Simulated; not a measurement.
# K2Sn2Sb2, a composed functional: a self-consistent calculation at fixed positions

Program: an electronic-structure code (development build), plane waves with its own PAW datasets. The cell is strained, with displaced atoms. It was generated, and needn't be a real material.

## Input

Lengths are in Å, energies in eV and positions fractional. Keys for the starting density, mixing and convergence are left out.

```yaml
crystal:
  lattice:
    - [2.133472, 3.701111, -0.01988]
    - [-2.120822, 3.693807, -0.014552]
    - [-0.016093, -0.060054, 12.94615]
  atoms:
    - { symbol: K, position: [0.350673, 0.353554, 0.705464] }
    - { symbol: K, position: [0.653723, 0.66514, 0.199797] }
    - { symbol: Sn, position: [0.006543, 0.008272, 0.996348] }
    - { symbol: Sn, position: [0.956637, 0.994623, 0.49783] }
    - { symbol: Sb, position: [0.302943, 0.333481, 0.403774] }
    - { symbol: Sb, position: [0.622316, 0.668381, 0.897235] }
kpoints:
  mp_grid: { grid: [3, 3, 1], shift: [0, 0, 0] }
magnetization:
  spin_polarized: false
scf:
  occupations: { method: fermi_dirac, width: 0.0208 }
hamiltonian:
  pseudopotentials: { kind: paw }
  xc:
    exchange: pbe
    correlation: pbe
    exx: [{ coeff: 0.376, omega: 1.037 }, { coeff: 0.084 }]
basis:
  ecutwfc: 420
```

## Result

The hybrid ran on the mesh above. Its free energy and density were then corrected to a 5×5×2 mesh, by adding the change that a PBE run showed between the two meshes.

- Free energy: -28118.2798 eV per cell, -4686.3800 eV per atom (its zero depends on the PAW datasets)
- Valence electrons: 76
- k-points at the start of the run: 5
- Spin: not polarised

Electrons near each atom are the smooth valence density's integral over a sphere (radii in Å: K 1.40, Sn 1.40, Sb 1.40). The spheres may overlap, only waves up to 11 Å⁻¹ are summed, and the values aren't ionic charges.

| Atom | Electrons |
|---|---|
| K 1 | 7.85 |
| K 2 | 7.84 |
| Sn 3 | 12.33 |
| Sn 4 | 12.35 |
| Sb 5 | 13.26 |
| Sb 6 | 13.26 |

Long-wave Fourier components of the smooth valence density, as its integral over the cell times exp(-iG·r), in electrons:

| h k l | d, Å | Re | Im |
|---|---|---|---|
| 0 0 1 | 12.946 | -0.06 | 0.70 |
| 0 0 2 | 6.473 | 20.0 | 17.2 |
| 0 0 3 | 4.315 | -1.75 | -0.65 |
| 1 1 0 | 3.697 | 5.12 | 0.13 |
| 1 0 0 | 3.693 | 1.12 | -0.30 |
| 0 1 0 | 3.682 | 2.29 | 0.27 |
| 1 1 -1 | 3.564 | 3.46 | -24.1 |
| 1 0 -1 | 3.558 | -2.11 | 16.1 |
| 1 1 1 | 3.546 | 3.55 | -17.9 |
| 1 0 1 | 3.545 | -3.60 | 10.8 |
| 0 1 -1 | 3.544 | 1.47 | 16.9 |
| 0 1 1 | 3.539 | -0.98 | 15.7 |
| 0 0 4 | 3.236 | 6.03 | 22.1 |
| 1 1 -2 | 3.223 | 15.2 | 6.89 |

This state isn't known to be the ground state.
